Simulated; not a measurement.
# ClPd4Sb2, r2SCAN: a self-consistent calculation at fixed positions

Program: an electronic-structure code (development build), plane waves with its own PAW datasets. The cell is a known structure type with other elements put in, at an estimated volume. It was generated, and needn't be a real material.

## Input

Lengths are in Å, energies in eV and positions fractional. Keys for the starting density, mixing and convergence are left out.

```yaml
crystal:
  lattice:
    - [2.21115121, 3.82981887, 0.0]
    - [-2.21115121, 3.82981887, 0.0]
    - [0.0, -2.55321225, 7.70424538]
  atoms:
    - { symbol: Cl, position: [0.0, 0.0, 0.0] }
    - { symbol: Pd, position: [0.14196, 0.14196, 0.42588] }
    - { symbol: Pd, position: [0.85804, 0.85804, 0.57412] }
    - { symbol: Pd, position: [0.43411, 0.43411, 0.30233] }
    - { symbol: Pd, position: [0.56589, 0.56589, 0.69767] }
    - { symbol: Sb, position: [0.25634, 0.25634, 0.76902] }
    - { symbol: Sb, position: [0.74366, 0.74366, 0.23098] }
kpoints:
  mp_grid: { grid: [5, 5, 3], shift: [0.0, 0.0, 0.5] }
magnetization:
  spin_polarized: false
scf:
  occupations: { method: fermi_dirac }
  lower_state_search: "off"
hamiltonian:
  pseudopotentials: { kind: paw }
  xc: r2scan
basis:
  ecutwfc: 500
```

## Result

- Free energy: -42026.4914 eV per cell, -6003.7845 eV per atom (its zero depends on the PAW datasets)
- Energy extrapolated to zero smearing: -42026.4447 eV per cell
- Valence electrons: 109
- k-points at the start of the run: 24
- Spin: not polarised

Electrons near each atom are the smooth valence density's integral over a sphere (radii in Å: Cl 1.28, Pd 1.40, Sb 1.40). The spheres may overlap, only waves up to 11 Å⁻¹ are summed, and the values aren't ionic charges.

| Atom | Electrons |
|---|---|
| Cl 1 | 6.20 |
| Pd 2 | 17.40 |
| Pd 3 | 17.40 |
| Pd 4 | 17.46 |
| Pd 5 | 17.46 |
| Sb 6 | 13.16 |
| Sb 7 | 13.16 |

Long-wave Fourier components of the smooth valence density, as its integral over the cell times exp(-iG·r), in electrons:

| h k l | d, Å | Re | Im |
|---|---|---|---|
| 0 0 1 | 7.704 | -31.2 | 0.00 |
| 0 0 2 | 3.852 | -21.1 | 0.00 |
| 1 0 0 | 3.778 | -4.09 | 0.00 |
| 0 1 0 | 3.778 | -4.09 | 0.00 |
| 1 1 -1 | 3.778 | -4.09 | 0.00 |
| 1 0 -1 | 3.635 | -3.47 | 0.00 |
| 0 1 -1 | 3.635 | -3.47 | 0.00 |
| 1 1 0 | 3.635 | -3.46 | 0.00 |
| 1 0 1 | 3.192 | -2.16 | 0.00 |
| 0 1 1 | 3.192 | -2.16 | 0.00 |
| 1 1 -2 | 3.192 | -2.17 | 0.00 |
| 1 0 -2 | 2.949 | 5.39 | 0.00 |
| 0 1 -2 | 2.949 | 5.39 | 0.00 |
| 1 1 1 | 2.949 | 5.39 | 0.00 |

This state isn't known to be the ground state.
